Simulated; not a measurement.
# Rh3Pa, PBE: a self-consistent calculation at fixed positions

Program: an electronic-structure code (development build), plane waves with its own PAW datasets. The cell is a crystal's, with a point defect. It was generated, and needn't be a real material.

## Input

Lengths are in Å, energies in eV and positions fractional. Keys for the starting density, mixing and convergence are left out.

```yaml
crystal:
  lattice:
    - [4.060307, 0.033625, -0.025603]
    - [0.033625, 4.093446, 0.030443]
    - [-0.025603, 0.030443, 4.003717]
  atoms:
    - { symbol: Rh, position: [0.958544, 0.547492, 0.465706] }
    - { symbol: Pa, position: [0.521925, 0.03717, 0.468726] }
    - { symbol: Rh, position: [0.473844, 0.515996, 0.960718] }
    - { symbol: Rh, position: [0.970499, 0.98938, 0.954025] }
kpoints:
  mp_grid: { grid: [5, 5, 5], shift: [0.0, 0.5, 0.0] }
magnetization:
  spin_polarized: false
scf:
  occupations: { method: methfessel_paxton, width: 0.0158 }
  lower_state_search: "off"
hamiltonian:
  pseudopotentials: { kind: paw }
  xc: pbe
basis:
  ecutwfc: 420
```

## Result

- Free energy: -32859.5843 eV per cell, -8214.8961 eV per atom (its zero depends on the PAW datasets)
- Energy extrapolated to zero smearing: -32859.5842 eV per cell
- Valence electrons: 64
- k-points at the start of the run: 63
- Spin: not polarised

Electrons near each atom are the smooth valence density's integral over a sphere (radii in Å: Rh 1.40, Pa 1.40). The spheres may overlap, only waves up to 11 Å⁻¹ are summed, and the values aren't ionic charges.

| Atom | Electrons |
|---|---|
| Rh 1 | 16.45 |
| Pa 2 | 10.01 |
| Rh 3 | 16.40 |
| Rh 4 | 16.46 |

Long-wave Fourier components of the smooth valence density, as its integral over the cell times exp(-iG·r), in electrons:

| h k l | d, Å | Re | Im |
|---|---|---|---|
| 0 1 0 | 4.093 | -5.43 | 4.36 |
| 1 0 0 | 4.060 | 5.40 | 4.69 |
| 0 0 1 | 4.003 | 5.36 | 2.72 |
| 1 1 0 | 2.906 | 5.97 | 5.30 |
| 0 1 1 | 2.884 | 5.45 | 1.39 |
| 1 0 -1 | 2.869 | -6.25 | -2.13 |
| 1 -1 0 | 2.858 | 7.17 | -1.92 |
| 0 1 -1 | 2.840 | 5.42 | -2.09 |
| 1 0 1 | 2.832 | -5.14 | -3.88 |
| 1 1 1 | 2.354 | 25.9 | 7.85 |
| 1 1 -1 | 2.350 | 26.8 | -5.33 |
| 1 -1 -1 | 2.348 | 26.9 | 1.28 |
| 1 -1 1 | 2.305 | 22.7 | 13.6 |
| 0 2 0 | 2.046 | 20.8 | -5.07 |

This state isn't known to be the ground state.
